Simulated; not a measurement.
# ZnCl2, a composed functional: a self-consistent calculation at fixed positions

Program: an electronic-structure code (development build), plane waves with its own PAW datasets. The cell is a known structure type with other elements put in, at an estimated volume. It was generated, and needn't be a real material.

## Input

Lengths are in Å, energies in eV and positions fractional. Keys for the starting density, mixing and convergence are left out.

```yaml
crystal:
  lattice:
    - [3.639215, 0.0, 0.0]
    - [-1.819607, 3.151656, 0.0]
    - [0.0, 0.0, 5.979393]
  atoms:
    - { symbol: Zn, position: [0.0, 0.0, 0.0] }
    - { symbol: Cl, position: [0.33333, 0.66667, 0.25] }
    - { symbol: Cl, position: [0.66667, 0.33333, 0.75] }
kpoints:
  mp_grid: { grid: [6, 6, 3], shift: [0.0, 0.0, 0.0] }
magnetization:
  spin_polarized: false
scf:
  occupations: { method: fermi_dirac }
  lower_state_search: "off"
hamiltonian:
  pseudopotentials: { kind: paw }
  xc: { exchange: { rpbe: 0.65, pbe: 0.35 }, correlation: pbe }
basis:
  ecutwfc: 420
```

## Result

- Free energy: -5489.5134 eV per cell, -1829.8378 eV per atom (its zero depends on the PAW datasets)
- Energy extrapolated to zero smearing: -5489.5134 eV per cell
- Valence electrons: 26
- k-points at the start of the run: 17
- Spin: not polarised

Electrons near each atom are the smooth valence density's integral over a sphere (radii in Å: Zn 1.40, Cl 1.28). The spheres may overlap, only waves up to 11 Å⁻¹ are summed, and the values aren't ionic charges.

| Atom | Electrons |
|---|---|
| Zn 1 | 10.87 |
| Cl 2 | 6.19 |
| Cl 3 | 6.19 |

Long-wave Fourier components of the smooth valence density, as the integral over the cell of the density times exp(-iG·r), in electrons:

| h k l | d, Å | Re | Im |
|---|---|---|---|
| 0 0 1 | 5.979 | 10.6 | 0.00 |
| 1 0 0 | 3.152 | 4.81 | 0.00 |
| 0 1 0 | 3.152 | 4.81 | 0.00 |
| 1 -1 0 | 3.152 | 4.81 | 0.00 |
| 0 0 2 | 2.990 | 1.40 | 0.00 |
| 1 0 1 | 2.788 | 2.58 | 0.00 |
| 1 0 -1 | 2.788 | 13.4 | 0.00 |
| 1 -1 1 | 2.788 | 13.4 | 0.00 |
| 1 -1 -1 | 2.788 | 2.58 | 0.00 |
| 0 1 1 | 2.788 | 13.4 | 0.00 |
| 0 1 -1 | 2.788 | 2.58 | 0.00 |
| 0 1 2 | 2.169 | 8.73 | 0.00 |
| 0 1 -2 | 2.169 | 8.57 | 0.00 |
| 1 0 2 | 2.169 | 8.57 | 0.00 |

This state isn't known to be the ground state.
